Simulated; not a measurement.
# B8N9, PBEsol: a self-consistent calculation at fixed positions

Program: an electronic-structure code (development build), plane waves with its own PAW datasets. The cell is a slab in vacuum. It was generated, and needn't be a real material.

## Input

Lengths are in Å, energies in eV and positions fractional. Keys for the starting density, mixing and convergence are left out.

```yaml
crystal:
  lattice:
    - [7.53778782, 0.0, 0.0]
    - [-3.76889391, 6.52791574, 0.0]
    - [0.0, 0.0, 12.0]
  atoms:
    - { symbol: B, position: [0.0, 0.333333333, 0.5] }
    - { symbol: B, position: [0.0, 0.666666667, 0.5] }
    - { symbol: B, position: [0.333333333, 0.0, 0.5] }
    - { symbol: B, position: [0.333333333, 0.333333333, 0.5] }
    - { symbol: B, position: [0.333333333, 0.666666667, 0.5] }
    - { symbol: B, position: [0.666666667, 0.0, 0.5] }
    - { symbol: B, position: [0.666666667, 0.333333333, 0.5] }
    - { symbol: B, position: [0.666666667, 0.666666667, 0.5] }
    - { symbol: "N", position: [0.111111111, 0.222222222, 0.5], spin: 1.0 }
    - { symbol: "N", position: [0.111111111, 0.555555556, 0.5] }
    - { symbol: "N", position: [0.111111111, 0.888888889, 0.5], spin: 1.0 }
    - { symbol: "N", position: [0.444444444, 0.222222222, 0.5] }
    - { symbol: "N", position: [0.444444444, 0.555555556, 0.5] }
    - { symbol: "N", position: [0.444444444, 0.888888889, 0.5] }
    - { symbol: "N", position: [0.777777778, 0.222222222, 0.5] }
    - { symbol: "N", position: [0.777777778, 0.555555556, 0.5] }
    - { symbol: "N", position: [0.777777778, 0.888888889, 0.5], spin: 1.0 }
kpoints:
  mp_grid: { grid: [3, 3, 1], shift: [0.0, 0.0, 0.0] }
magnetization:
  spin_polarized: true
scf:
  occupations: { method: fermi_dirac, width: 0.047 }
hamiltonian:
  pseudopotentials: { kind: paw }
  xc: pbesol
basis:
  ecutwfc: 420
```

## Result

- Free energy: -4640.7432 eV per cell, -272.9849 eV per atom (its zero depends on the PAW datasets)
- Energy extrapolated to zero smearing: -4640.7215 eV per cell
- Valence electrons: 69
- k-points at the start of the run: 3
- Spin: collinear
- Total spin moment of the cell: about 2.8 μB

Electrons near each atom are the smooth valence density's integral over a sphere (radii in Å: B 1.15, N 1.02). The spheres may overlap, only waves up to 11 Å⁻¹ are summed, and the values aren't ionic charges. The spin moments are the program's own, from other spheres that don't overlap.

| Atom | Electrons | Spin moment, μB |
|---|---|---|
| B 1 | 4.44 | 0.00 |
| B 2 | 4.44 | 0.00 |
| B 3 | 4.44 | 0.00 |
| B 4 | 4.44 | 0.00 |
| B 5 | 4.45 | 0.00 |
| B 6 | 4.44 | 0.00 |
| B 7 | 4.46 | -0.01 |
| B 8 | 4.44 | 0.00 |
| N 9 | 5.02 | 0.42 |
| N 10 | 5.47 | 0.06 |
| N 11 | 5.02 | 0.42 |
| N 12 | 5.47 | 0.06 |
| N 13 | 5.47 | 0.06 |
| N 14 | 5.47 | 0.06 |
| N 15 | 5.47 | 0.06 |
| N 16 | 5.47 | 0.06 |
| N 17 | 5.02 | 0.42 |

Long-wave Fourier components of the smooth valence density, as its integral over the cell times exp(-iG·r), in electrons:

| h k l | d, Å | Re | Im |
|---|---|---|---|
| 0 0 1 | 12.000 | -66.6 | 0.00 |
| 1 0 0 | 6.528 | -2.33 | -0.01 |
| 1 -1 0 | 6.528 | -2.33 | 0.01 |
| 0 1 0 | 6.528 | -2.33 | 0.01 |
| 0 0 2 | 6.000 | 60.0 | 0.00 |
| 1 0 1 | 5.734 | 2.24 | 0.00 |
| 1 0 -1 | 5.734 | 2.24 | 0.00 |
| 1 -1 1 | 5.734 | 2.24 | 0.00 |
| 1 -1 -1 | 5.734 | 2.24 | 0.00 |
| 0 1 1 | 5.734 | 2.24 | 0.00 |
| 0 1 -1 | 5.734 | 2.24 | 0.00 |
| 0 1 2 | 4.418 | -2.02 | -0.01 |
| 0 1 -2 | 4.418 | -2.02 | -0.01 |
| 1 0 2 | 4.418 | -2.02 | 0.01 |

This state isn't known to be the ground state.
